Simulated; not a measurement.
# SbAg3, revPBE: a self-consistent calculation at fixed positions

Program: an electronic-structure code (development build), plane waves with its own PAW datasets. The cell matches entry 1510040 of the Crystallography Open Database, at 0.981 times its volume per atom.

## Input

Lengths are in Å, energies in eV and positions fractional. Keys for the starting density, mixing and convergence are left out.

```yaml
crystal:
  lattice:
    - [4.782738, 0.0, 0.0]
    - [0.0, 2.960269, 0.0]
    - [0.0, 0.0, 5.18221]
  atoms:
    - { symbol: Sb, position: [0.0, 0.0, 0.0] }
    - { symbol: Ag, position: [0.5, 0.5, 0.17] }
    - { symbol: Ag, position: [0.0, 0.5, 0.5] }
    - { symbol: Ag, position: [0.5, 0.0, 0.65] }
kpoints:
  mp_grid: { grid: [4, 6, 4], shift: [0.0, 0.5, 0.0] }
magnetization:
  spin_polarized: false
scf:
  occupations: { method: methfessel_paxton, width: 0.0658 }
  lower_state_search: "off"
hamiltonian:
  pseudopotentials: { kind: paw }
  xc: revpbe
basis:
  ecutwfc: 420
```

## Result

- Free energy: -29278.6877 eV per cell, -7319.6719 eV per atom (its zero depends on the PAW datasets)
- Energy extrapolated to zero smearing: -29278.6875 eV per cell
- Valence electrons: 72
- k-points at the start of the run: 27
- Spin: not polarised

Electrons near each atom are the smooth valence density's integral over a sphere (radii in Å: Sb 1.40, Ag 1.40). The spheres may overlap, only waves up to 11 Å⁻¹ are summed, and the values aren't ionic charges.

| Atom | Electrons |
|---|---|
| Sb 1 | 13.16 |
| Ag 2 | 18.11 |
| Ag 3 | 18.11 |
| Ag 4 | 18.08 |

Long-wave Fourier components of the smooth valence density, as its integral over the cell times exp(-iG·r), in electrons:

| h k l | d, Å | Re | Im |
|---|---|---|---|
| 0 0 1 | 5.182 | -5.93 | -1.09 |
| 1 0 0 | 4.783 | -4.20 | 0.00 |
| 1 0 1 | 3.515 | -2.49 | 0.94 |
| 1 0 -1 | 3.515 | -2.49 | -0.94 |
| 0 1 0 | 2.960 | -3.75 | 0.00 |
| 0 0 2 | 2.591 | 9.52 | -20.1 |
| 0 1 1 | 2.570 | 6.91 | 18.7 |
| 0 1 -1 | 2.570 | 6.91 | -18.7 |
| 1 1 0 | 2.517 | -3.35 | 0.00 |
| 1 -1 0 | 2.517 | -3.35 | 0.00 |
| 2 0 0 | 2.391 | 38.1 | 0.00 |
| 1 0 2 | 2.278 | 24.9 | 17.6 |
| 1 0 -2 | 2.278 | 24.9 | -17.6 |
| 1 1 1 | 2.264 | 26.9 | -16.4 |

This state isn't known to be the ground state.
